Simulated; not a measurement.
# SiCs2F6, a composed functional: a self-consistent calculation at fixed positions

Program: an electronic-structure code (development build), plane waves with its own PAW datasets. The cell is disordered. It was generated, and needn't be a real material.

## Input

Lengths are in Å, energies in eV and positions fractional. Keys for the starting density, mixing and convergence are left out.

```yaml
crystal:
  lattice:
    - [5.025794, -0.105975, 1.718142]
    - [0.153135, 6.658832, -0.89069]
    - [0.130367, -0.486304, 6.117582]
  atoms:
    - { symbol: Si, position: [0.098182, 0.321422, 0.172161] }
    - { symbol: Cs, position: [0.597683, 0.678072, 0.272426] }
    - { symbol: Cs, position: [0.907858, 0.150647, 0.689707] }
    - { symbol: F, position: [0.027427, 0.544408, 0.503008] }
    - { symbol: F, position: [0.066062, 0.607816, 0.801008] }
    - { symbol: F, position: [0.196436, 0.735611, 0.031481] }
    - { symbol: F, position: [0.452631, 0.372729, 0.629226] }
    - { symbol: F, position: [0.482243, 0.18858, 0.183072] }
    - { symbol: F, position: [0.773457, 0.712573, 0.74307] }
kpoints:
  mp_grid: { grid: [4, 3, 3], shift: [0.5, 0.0, 0.5] }
magnetization:
  spin_polarized: false
scf:
  occupations: { method: fermi_dirac }
  lower_state_search: "off"
hamiltonian:
  pseudopotentials: { kind: paw }
  xc: { exchange: r2scan, correlation: pbesol }
basis:
  ecutwfc: 500
```

## Result

- Free energy: -16892.9586 eV per cell, -1876.9954 eV per atom (its zero depends on the PAW datasets)
- Energy extrapolated to zero smearing: -16892.9022 eV per cell
- Valence electrons: 64
- k-points at the start of the run: 18
- Spin: not polarised

Electrons near each atom are the smooth valence density's integral over a sphere (radii in Å: Si 1.40, Cs 1.40, F 0.96). The spheres may overlap, only waves up to 11 Å⁻¹ are summed, and the values aren't ionic charges.

| Atom | Electrons |
|---|---|
| Si 1 | 2.40 |
| Cs 2 | 6.69 |
| Cs 3 | 6.68 |
| F 4 | 6.63 |
| F 5 | 6.47 |
| F 6 | 6.55 |
| F 7 | 6.62 |
| F 8 | 6.63 |
| F 9 | 6.58 |

Long-wave Fourier components of the smooth valence density, as its integral over the cell times exp(-iG·r), in electrons:

| h k l | d, Å | Re | Im |
|---|---|---|---|
| 0 1 0 | 6.566 | -16.3 | 6.31 |
| 0 0 1 | 5.636 | -2.29 | 8.02 |
| 1 0 0 | 4.985 | 4.17 | -0.78 |
| 0 1 -1 | 4.801 | 10.4 | 12.0 |
| 1 0 1 | 4.599 | -6.02 | 7.65 |
| 1 -1 1 | 4.040 | -7.54 | -0.05 |
| 1 1 0 | 4.037 | -6.69 | 14.0 |
| 1 -1 0 | 3.907 | -3.76 | -6.68 |
| 0 1 1 | 3.894 | 2.96 | 0.07 |
| 1 1 1 | 3.542 | -1.01 | 0.75 |
| 0 2 0 | 3.283 | -13.1 | -15.5 |
| 1 0 -1 | 3.225 | 3.30 | -16.6 |
| 0 2 -1 | 3.136 | -11.4 | -5.76 |
| 1 1 -1 | 3.072 | 10.3 | 1.10 |

This state isn't known to be the ground state.
